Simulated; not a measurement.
# SbMn2Na3O6, r2SCAN: a self-consistent calculation at fixed positions

Program: an electronic-structure code (development build), plane waves with its own PAW datasets. The cell is strained, with displaced atoms. It was generated, and needn't be a real material.

## Input

Lengths are in Å, energies in eV and positions fractional. Keys for the starting density, mixing and convergence are left out.

```yaml
crystal:
  lattice:
    - [2.698037, 4.764569, -0.117735]
    - [2.842461, -4.848169, 0.096681]
    - [1.895751, 0.093796, -5.734516]
  atoms:
    - { symbol: Sb, position: [0.986244, 0.987387, 0.99531] }
    - { symbol: Mn, position: [0.654924, 0.358064, 0.954672] }
    - { symbol: Mn, position: [0.320142, 0.639633, 0.988251] }
    - { symbol: Na, position: [0.509438, 0.514351, 0.498622] }
    - { symbol: Na, position: [0.83561, 0.175087, 0.511678] }
    - { symbol: Na, position: [0.220622, 0.83555, 0.478326] }
    - { symbol: O, position: [0.623681, 0.941171, 0.215496] }
    - { symbol: O, position: [0.064445, 0.371607, 0.759732] }
    - { symbol: O, position: [0.372065, 0.025197, 0.762662] }
    - { symbol: O, position: [0.944137, 0.623304, 0.199169] }
    - { symbol: O, position: [0.731751, 0.753155, 0.828912] }
    - { symbol: O, position: [0.224391, 0.287309, 0.233668] }
kpoints:
  mp_grid: { grid: [4, 4, 3], shift: [0.0, 0.0, 0.0] }
magnetization:
  spin_polarized: false
scf:
  occupations: { method: fermi_dirac }
  lower_state_search: "off"
hamiltonian:
  pseudopotentials: { kind: paw }
  xc: r2scan
basis:
  ecutwfc: 500
```

## Result

- Free energy: -22182.6439 eV per cell, -1848.5537 eV per atom (its zero depends on the PAW datasets)
- Energy extrapolated to zero smearing: -22182.5105 eV per cell
- Valence electrons: 108
- k-points at the start of the run: 26
- Spin: not polarised

Electrons near each atom are the smooth valence density's integral over a sphere (radii in Å: Sb 1.40, Mn 1.40, Na 1.40, O 0.95). The spheres may overlap, only waves up to 11 Å⁻¹ are summed, and the values aren't ionic charges.

| Atom | Electrons |
|---|---|
| Sb 1 | 13.35 |
| Mn 2 | 14.07 |
| Mn 3 | 14.37 |
| Na 4 | 8.37 |
| Na 5 | 8.52 |
| Na 6 | 8.43 |
| O 7 | 5.65 |
| O 8 | 5.62 |
| O 9 | 5.61 |
| O 10 | 5.62 |
| O 11 | 5.78 |
| O 12 | 5.57 |

Long-wave Fourier components of the smooth valence density, as its integral over the cell times exp(-iG·r), in electrons:

| h k l | d, Å | Re | Im |
|---|---|---|---|
| 0 0 1 | 5.723 | 21.3 | 4.15 |
| 1 -1 0 | 4.801 | 1.10 | 4.66 |
| 0 1 0 | 4.691 | -3.11 | 2.25 |
| 1 0 0 | 4.527 | -0.75 | -0.88 |
| 0 1 1 | 4.212 | -0.39 | 2.98 |
| 1 0 1 | 4.205 | -0.12 | -0.07 |
| 1 -1 1 | 3.760 | 7.68 | -3.16 |
| 1 -1 -1 | 3.602 | 3.13 | -0.27 |
| 0 1 -1 | 3.235 | -7.21 | 4.42 |
| 1 0 -1 | 3.129 | 3.11 | 5.22 |
| 0 0 2 | 2.861 | 23.1 | 7.88 |
| 1 0 2 | 2.825 | -6.79 | -4.07 |
| 0 1 2 | 2.791 | -6.00 | 0.75 |
| 1 -2 0 | 2.786 | 0.66 | 1.11 |

This state isn't known to be the ground state.
